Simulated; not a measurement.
# LiSiC4N4, a composed functional: a self-consistent calculation at fixed positions

Program: an electronic-structure code (development build), plane waves with its own PAW datasets. The cell is a known structure type with other elements put in, at an estimated volume. It was generated, and needn't be a real material.

## Input

Lengths are in Å, energies in eV and positions fractional. Keys for the starting density, mixing and convergence are left out.

```yaml
crystal:
  lattice:
    - [5.617738, 0.0, 0.0]
    - [0.0, 5.617738, 0.0]
    - [0.0, 0.0, 5.617738]
  atoms:
    - { symbol: Li, position: [0.5, 0.5, 0.5] }
    - { symbol: Si, position: [0.0, 0.0, 0.0] }
    - { symbol: C, position: [0.83314, 0.16686, 0.16686] }
    - { symbol: C, position: [0.16686, 0.16686, 0.83314] }
    - { symbol: C, position: [0.16686, 0.83314, 0.16686] }
    - { symbol: C, position: [0.83314, 0.83314, 0.83314] }
    - { symbol: "N", position: [0.7129, 0.2871, 0.2871] }
    - { symbol: "N", position: [0.2871, 0.2871, 0.7129] }
    - { symbol: "N", position: [0.2871, 0.7129, 0.2871] }
    - { symbol: "N", position: [0.7129, 0.7129, 0.7129] }
kpoints:
  mp_grid: { grid: [3, 3, 3], shift: [0.0, 0.0, 0.0] }
magnetization:
  spin_polarized: false
scf:
  occupations: { method: fermi_dirac }
  lower_state_search: "off"
hamiltonian:
  pseudopotentials: { kind: paw }
  xc: { exchange: r2scan, correlation: pbesol }
basis:
  ecutwfc: 500
```

## Result

- Free energy: -3395.3957 eV per cell, -339.5396 eV per atom (its zero depends on the PAW datasets)
- Energy extrapolated to zero smearing: -3395.2849 eV per cell
- Valence electrons: 43
- k-points at the start of the run: 4
- Spin: not polarised

Electrons near each atom are the smooth valence density's integral over a sphere (radii in Å: Li 1.40, Si 1.40, C 1.06, N 1.02). The spheres may overlap, only waves up to 11 Å⁻¹ are summed, and the values aren't ionic charges.

| Atom | Electrons |
|---|---|
| Li 1 | 3.11 |
| Si 2 | 6.40 |
| C 3 | 4.92 |
| C 4 | 4.92 |
| C 5 | 4.92 |
| C 6 | 4.92 |
| N 7 | 5.25 |
| N 8 | 5.25 |
| N 9 | 5.25 |
| N 10 | 5.25 |

Long-wave Fourier components of the smooth valence density, as its integral over the cell times exp(-iG·r), in electrons:

| h k l | d, Å | Re | Im |
|---|---|---|---|
| 0 0 1 | 5.618 | 2.74 | 0.00 |
| 0 1 0 | 5.618 | 2.74 | 0.00 |
| 1 0 0 | 5.618 | 2.74 | 0.00 |
| 0 1 1 | 3.972 | 7.76 | 0.00 |
| 0 1 -1 | 3.972 | 7.76 | 0.00 |
| 1 0 1 | 3.972 | 7.76 | 0.00 |
| 1 0 -1 | 3.972 | 7.76 | 0.00 |
| 1 1 0 | 3.972 | 7.76 | 0.00 |
| 1 -1 0 | 3.972 | 7.76 | 0.00 |
| 1 1 1 | 3.243 | 0.49 | -19.6 |
| 1 1 -1 | 3.243 | 0.49 | 19.6 |
| 1 -1 1 | 3.243 | 0.49 | 19.6 |
| 1 -1 -1 | 3.243 | 0.49 | -19.6 |
| 0 0 2 | 2.809 | -12.7 | 0.00 |

This state isn't known to be the ground state.
